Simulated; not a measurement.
# F6CoSn, r2SCAN +U: a self-consistent calculation at fixed positions

Program: an electronic-structure code (development build), plane waves with its own PAW datasets. The cell is a known structure type with other elements put in, then strained and with its atoms displaced. It was generated, and needn't be a real material.

## Input

Lengths are in Å, energies in eV and positions fractional. Keys for the starting density, mixing and convergence are left out.

```yaml
crystal:
  lattice:
    - [5.376222, 0.010396, 0.016473]
    - [-2.679108, 4.672577, 0.022242]
    - [-2.670458, 1.585364, 4.802375]
  atoms:
    - { symbol: F, position: [0.41367, 0.988953, 0.254317] }
    - { symbol: F, position: [0.00883, 0.191988, 0.240129] }
    - { symbol: F, position: [0.817849, 0.584714, 0.257557] }
    - { symbol: F, position: [0.570142, 0.018019, 0.749209] }
    - { symbol: F, position: [0.9829, 0.815785, 0.75913] }
    - { symbol: F, position: [0.186582, 0.414987, 0.748753] }
    - { symbol: Co, position: [0.511393, 0.494035, 0.491633] }
    - { symbol: Sn, position: [0.023743, 0.017853, 0.005513] }
kpoints:
  mp_grid: { grid: [4, 4, 4], shift: [0.5, 0.5, 0.5] }
magnetization:
  spin_polarized: true
scf:
  occupations: { method: fermi_dirac, width: 0.0219 }
hamiltonian:
  pseudopotentials: { kind: paw }
  xc: r2scan
  hubbard:
    projectors: all-electron-ortho-atomic
    sites: [{ species: Co, l: d, u: 2.88, j: 0.55 }]
basis:
  ecutwfc: 500
```

## Result

- Free energy: -16028.6189 eV per cell, -2003.5774 eV per atom (its zero depends on the PAW datasets)
- Energy extrapolated to zero smearing: -16028.6189 eV per cell
- Valence electrons: 73
- k-points at the start of the run: 32
- Spin: collinear
- Total spin moment of the cell: about 3.0 μB

Electrons near each atom are the smooth valence density's integral over a sphere (radii in Å: F 0.96, Co 1.39, Sn 1.40). The spheres may overlap, only waves up to 11 Å⁻¹ are summed, and the values aren't ionic charges. The spin moments are the program's own, from other spheres that don't overlap.

| Atom | Electrons | Spin moment, μB |
|---|---|---|
| F 1 | 6.73 | 0.01 |
| F 2 | 6.70 | 0.01 |
| F 3 | 6.68 | 0.01 |
| F 4 | 6.66 | 0.02 |
| F 5 | 6.69 | 0.01 |
| F 6 | 6.72 | 0.01 |
| Co 7 | 15.20 | 2.79 |
| Sn 8 | 12.50 | 0.00 |

Eigenvalues of the Hubbard occupation matrices (spin up; spin down):

- Co 7 3d: 1.00 1.00 1.00 1.00 1.00; 0.01 0.04 0.05 1.00 1.00

Long-wave Fourier components of the smooth valence density, as the integral over the cell of the density times exp(-iG·r), in electrons:

| h k l | d, Å | Re | Im |
|---|---|---|---|
| 0 0 1 | 4.800 | -3.62 | -1.07 |
| 1 0 0 | 4.457 | 2.61 | -0.78 |
| 0 1 0 | 4.432 | 2.60 | -2.07 |
| 1 -1 -1 | 4.430 | 3.02 | 2.24 |
| 0 1 1 | 3.946 | 19.3 | -0.05 |
| 1 -1 0 | 3.906 | 18.7 | -2.43 |
| 1 0 -1 | 3.897 | 19.1 | -2.41 |
| 1 0 1 | 2.867 | 24.2 | -2.18 |
| 1 -1 -2 | 2.849 | 21.2 | -1.72 |
| 0 1 -1 | 2.835 | 23.3 | -1.13 |
| 1 1 0 | 2.702 | 4.89 | -2.45 |
| 1 -2 -1 | 2.693 | 5.78 | -1.80 |
| 2 -1 -1 | 2.688 | 4.78 | -5.55 |
| 0 1 2 | 2.467 | -10.8 | -2.64 |

This state isn't known to be the ground state.
